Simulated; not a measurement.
# PbPd2Y, PBEsol: a self-consistent calculation at fixed positions

Program: an electronic-structure code (development build), plane waves with its own PAW datasets. The cell matches entry 1523932 of the Crystallography Open Database, at 1.023 times its volume per atom.

## Input

Lengths are in Å, energies in eV and positions fractional. Keys for the starting density, mixing and convergence are left out.

```yaml
crystal:
  lattice:
    - [0.0, 3.41446141, 3.41446141]
    - [3.41446141, 0.0, 3.41446141]
    - [3.41446141, 3.41446141, 0.0]
  atoms:
    - { symbol: Pb, position: [0.0, 0.0, 0.0] }
    - { symbol: Pd, position: [0.25, 0.25, 0.25] }
    - { symbol: Pd, position: [0.75, 0.75, 0.75] }
    - { symbol: "Y", position: [0.5, 0.5, 0.5] }
kpoints:
  mp_grid: { grid: [5, 5, 5], shift: [0.0, 0.0, 0.0] }
magnetization:
  spin_polarized: false
scf:
  occupations: { method: fermi_dirac }
  lower_state_search: "off"
hamiltonian:
  pseudopotentials: { kind: paw }
  xc: pbesol
basis:
  ecutwfc: 420
```

## Result

- Free energy: -29366.1775 eV per cell, -7341.5444 eV per atom (its zero depends on the PAW datasets)
- Energy extrapolated to zero smearing: -29366.1489 eV per cell
- Valence electrons: 61
- k-points at the start of the run: 10
- Spin: not polarised

Electrons near each atom are the smooth valence density's integral over a sphere (radii in Å: Pb 1.40, Pd 1.40, Y 1.40). The spheres may overlap, only waves up to 11 Å⁻¹ are summed, and the values aren't ionic charges.

| Atom | Electrons |
|---|---|
| Pb 1 | 12.15 |
| Pd 2 | 17.30 |
| Pd 3 | 17.30 |
| Y 4 | 8.94 |

Long-wave Fourier components of the smooth valence density, as its integral over the cell times exp(-iG·r), in electrons:

| h k l | d, Å | Re | Im |
|---|---|---|---|
| 0 0 1 | 3.943 | 2.65 | 0.00 |
| 0 1 0 | 3.943 | 2.65 | 0.00 |
| 1 0 0 | 3.943 | 2.65 | 0.00 |
| 1 1 1 | 3.943 | 2.65 | 0.00 |
| 0 1 1 | 3.414 | -11.1 | 0.00 |
| 1 0 1 | 3.414 | -11.1 | 0.00 |
| 1 1 0 | 3.414 | -11.1 | 0.00 |
| 1 2 1 | 2.414 | 28.5 | 0.00 |
| 2 1 1 | 2.414 | 28.5 | 0.00 |
| 0 1 -1 | 2.414 | 28.5 | 0.00 |
| 1 0 -1 | 2.414 | 28.5 | 0.00 |
| 1 1 2 | 2.414 | 28.5 | 0.00 |
| 1 -1 0 | 2.414 | 28.5 | 0.00 |
| 0 1 2 | 2.059 | 1.47 | 0.00 |

This state isn't known to be the ground state.
